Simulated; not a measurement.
# Se2Pb2, HSE06 with spin-orbit coupling: a self-consistent calculation at fixed positions

Program: an electronic-structure code (development build), plane waves with its own PAW datasets. The cell is a known structure type with other elements put in, then strained and with its atoms displaced. It was generated, and needn't be a real material.

## Input

Lengths are in Å, energies in eV and positions fractional. Keys for the starting density, mixing and convergence are left out.

```yaml
crystal:
  lattice:
    - [2.009532, 3.585028, 0.056839]
    - [-2.15888, 3.671254, 0.088036]
    - [-0.015082, -2.244851, 8.587211]
  atoms:
    - { symbol: Se, position: [0.621597, 0.614768, 0.838409] }
    - { symbol: Pb, position: [0.011199, 0.986514, 0.00118] }
    - { symbol: Se, position: [0.813677, 0.829316, 0.489174] }
    - { symbol: Pb, position: [0.132975, 0.102786, 0.339835] }
kpoints:
  mp_grid: { grid: [3, 3, 1], shift: [0, 0, 0] }
magnetization:
  noncollinear: true
  spin_orbit: true
scf:
  occupations: { method: fermi_dirac, width: 0.1148 }
hamiltonian:
  pseudopotentials: { kind: paw_fr }
  xc: hse06
basis:
  ecutwfc: 420
```

## Result

The hybrid ran on the mesh above. Its free energy and density were then corrected to a 5×5×2 mesh, by adding the change that a PBE run showed between the two meshes.

- Free energy: -34781.2739 eV per cell, -8695.3185 eV per atom (its zero depends on the PAW datasets)
- Valence electrons: 60
- k-points at the start of the run: 5
- Spin: spinor wavefunctions, with every site's spin moment under 0.01 μB

Electrons near each atom are the smooth valence density's integral over a sphere (radii in Å: Se 1.40, Pb 1.40). The spheres may overlap, only waves up to 11 Å⁻¹ are summed, and the values aren't ionic charges.

| Atom | Electrons |
|---|---|
| Se 1 | 14.94 |
| Pb 2 | 12.06 |
| Se 3 | 15.01 |
| Pb 4 | 12.11 |

Long-wave Fourier components of the smooth valence density, as its integral over the cell times exp(-iG·r), in electrons:

| h k l | d, Å | Re | Im |
|---|---|---|---|
| 0 0 1 | 8.630 | -1.25 | 1.08 |
| 0 0 2 | 4.315 | 12.8 | 22.3 |
| 0 1 0 | 3.657 | 12.8 | 14.2 |
| 1 1 -1 | 3.569 | 13.0 | -11.7 |
| 1 1 0 | 3.526 | 3.02 | -11.2 |
| 1 0 0 | 3.520 | 10.6 | 12.4 |
| 0 1 -1 | 3.507 | 4.88 | 11.2 |
| 1 0 -1 | 3.416 | 7.78 | 8.74 |
| 0 1 1 | 3.242 | -15.1 | -16.0 |
| 1 0 1 | 3.122 | -14.3 | -15.4 |
| 1 1 -2 | 3.110 | -15.5 | 16.7 |
| 1 1 1 | 3.026 | 17.9 | -9.67 |
| 0 1 -2 | 2.953 | 17.1 | 10.3 |
| 1 0 -2 | 2.917 | 15.8 | 10.5 |

This state isn't known to be the ground state.
